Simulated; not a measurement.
# O2Se2La2Cu2, PBE: a self-consistent calculation at fixed positions

Program: an electronic-structure code (development build), plane waves with its own PAW datasets. The cell is a known structure type with other elements put in, at an estimated volume. It was generated, and needn't be a real material.

## Input

Lengths are in Å, energies in eV and positions fractional. Keys for the starting density, mixing and convergence are left out.

```yaml
crystal:
  lattice:
    - [4.098595, 0.0, 0.0]
    - [0.0, 4.098595, 0.0]
    - [0.0, 0.0, 8.735565]
  atoms:
    - { symbol: O, position: [0.25, 0.75, 0.0] }
    - { symbol: O, position: [0.75, 0.25, 0.0] }
    - { symbol: Se, position: [0.25, 0.25, 0.661] }
    - { symbol: Se, position: [0.75, 0.75, 0.339] }
    - { symbol: La, position: [0.25, 0.25, 0.1478] }
    - { symbol: La, position: [0.75, 0.75, 0.8522] }
    - { symbol: Cu, position: [0.25, 0.75, 0.5] }
    - { symbol: Cu, position: [0.75, 0.25, 0.5] }
kpoints:
  mp_grid: { grid: [5, 5, 2], shift: [0.5, 0.5, 0.0] }
magnetization:
  spin_polarized: false
scf:
  occupations: { method: fermi_dirac, width: 0.0996 }
  lower_state_search: "off"
hamiltonian:
  pseudopotentials: { kind: paw }
  xc: pbe
basis:
  ecutwfc: 420
```

## Result

- Free energy: -37834.5687 eV per cell, -4729.3211 eV per atom (its zero depends on the PAW datasets)
- Energy extrapolated to zero smearing: -37834.5687 eV per cell
- Valence electrons: 104
- k-points at the start of the run: 12
- Spin: not polarised

Electrons near each atom are the smooth valence density's integral over a sphere (radii in Å: O 0.95, Se 1.40, La 1.40, Cu 1.40). The spheres may overlap, only waves up to 11 Å⁻¹ are summed, and the values aren't ionic charges.

| Atom | Electrons |
|---|---|
| O 1 | 5.68 |
| O 2 | 5.68 |
| Se 3 | 15.15 |
| Se 4 | 15.15 |
| La 5 | 8.26 |
| La 6 | 8.26 |
| Cu 7 | 18.53 |
| Cu 8 | 18.53 |

Long-wave Fourier components of the smooth valence density, as its integral over the cell times exp(-iG·r), in electrons:

| h k l | d, Å | Re | Im |
|---|---|---|---|
| 0 0 1 | 8.736 | -29.6 | 0.00 |
| 0 0 2 | 4.368 | 28.8 | 0.00 |
| 0 1 1 | 3.711 | 12.1 | 0.00 |
| 0 1 -1 | 3.711 | -12.1 | 0.00 |
| 1 0 1 | 3.711 | 12.1 | 0.00 |
| 1 0 -1 | 3.711 | -12.1 | 0.00 |
| 0 1 2 | 2.989 | -27.2 | 0.00 |
| 0 1 -2 | 2.989 | 27.2 | 0.00 |
| 1 0 2 | 2.989 | -27.2 | 0.00 |
| 1 0 -2 | 2.989 | 27.2 | 0.00 |
| 0 0 3 | 2.912 | -5.77 | 0.00 |
| 1 1 0 | 2.898 | 8.71 | 0.00 |
| 1 -1 0 | 2.898 | -8.71 | 0.00 |
| 1 1 1 | 2.751 | -12.7 | 0.00 |

This state isn't known to be the ground state.
